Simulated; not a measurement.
# K2H2Cl2, a composed functional: a self-consistent calculation at fixed positions

Program: an electronic-structure code (development build), plane waves with its own PAW datasets. The cell is a known structure type with other elements put in, at an estimated volume. It was generated, and needn't be a real material.

## Input

Lengths are in Å, energies in eV and positions fractional. Keys for the starting density, mixing and convergence are left out.

```yaml
crystal:
  lattice:
    - [4.450723, 0.0, 0.0]
    - [0.0, 4.450723, 0.0]
    - [0.0, 0.0, 7.271802]
  atoms:
    - { symbol: K, position: [0.0, 0.5, 0.215] }
    - { symbol: K, position: [0.5, 0.0, 0.785] }
    - { symbol: H, position: [0.0, 0.0, 0.0] }
    - { symbol: H, position: [0.5, 0.5, 0.0] }
    - { symbol: Cl, position: [0.0, 0.5, 0.65] }
    - { symbol: Cl, position: [0.5, 0.0, 0.35] }
kpoints:
  mp_grid: { grid: [4, 4, 3], shift: [0.5, 0.5, 0.0] }
magnetization:
  spin_polarized: false
scf:
  occupations: { method: fermi_dirac }
  lower_state_search: "off"
hamiltonian:
  pseudopotentials: { kind: paw }
  xc: { exchange: r2scan, correlation: pbesol }
total_charge: -1
basis:
  ecutwfc: 500
```

## Result

- Free energy: -5298.8950 eV per cell, -883.1492 eV per atom (its zero depends on the PAW datasets)
- Energy extrapolated to zero smearing: -5298.8266 eV per cell
- Valence electrons: 35
- k-points at the start of the run: 6
- Spin: not polarised

Electrons near each atom are the smooth valence density's integral over a sphere (radii in Å: K 1.40, H 0.66, Cl 1.28). The spheres may overlap, only waves up to 11 Å⁻¹ are summed, and the values aren't ionic charges.

| Atom | Electrons |
|---|---|
| K 1 | 7.85 |
| K 2 | 7.85 |
| H 3 | 0.56 |
| H 4 | 0.56 |
| Cl 5 | 6.26 |
| Cl 6 | 6.26 |

Long-wave Fourier components of the smooth valence density, as its integral over the cell times exp(-iG·r), in electrons:

| h k l | d, Å | Re | Im |
|---|---|---|---|
| 0 0 1 | 7.272 | -2.08 | 0.00 |
| 0 1 1 | 3.796 | 0.00 | 4.14 |
| 0 1 -1 | 3.796 | 0.00 | -4.14 |
| 1 0 1 | 3.796 | 0.00 | -4.14 |
| 1 0 -1 | 3.796 | 0.00 | 4.14 |
| 0 0 2 | 3.636 | -11.7 | 0.00 |
| 1 1 0 | 3.147 | -16.7 | 0.00 |
| 1 -1 0 | 3.147 | -16.7 | 0.00 |
| 1 1 1 | 2.888 | 3.22 | 0.00 |
| 1 1 -1 | 2.888 | 3.22 | 0.00 |
| 1 -1 1 | 2.888 | 3.22 | 0.00 |
| 1 -1 -1 | 2.888 | 3.22 | 0.00 |
| 0 1 2 | 2.816 | 0.00 | 10.2 |
| 0 1 -2 | 2.816 | 0.00 | -10.2 |

This state isn't known to be the ground state.
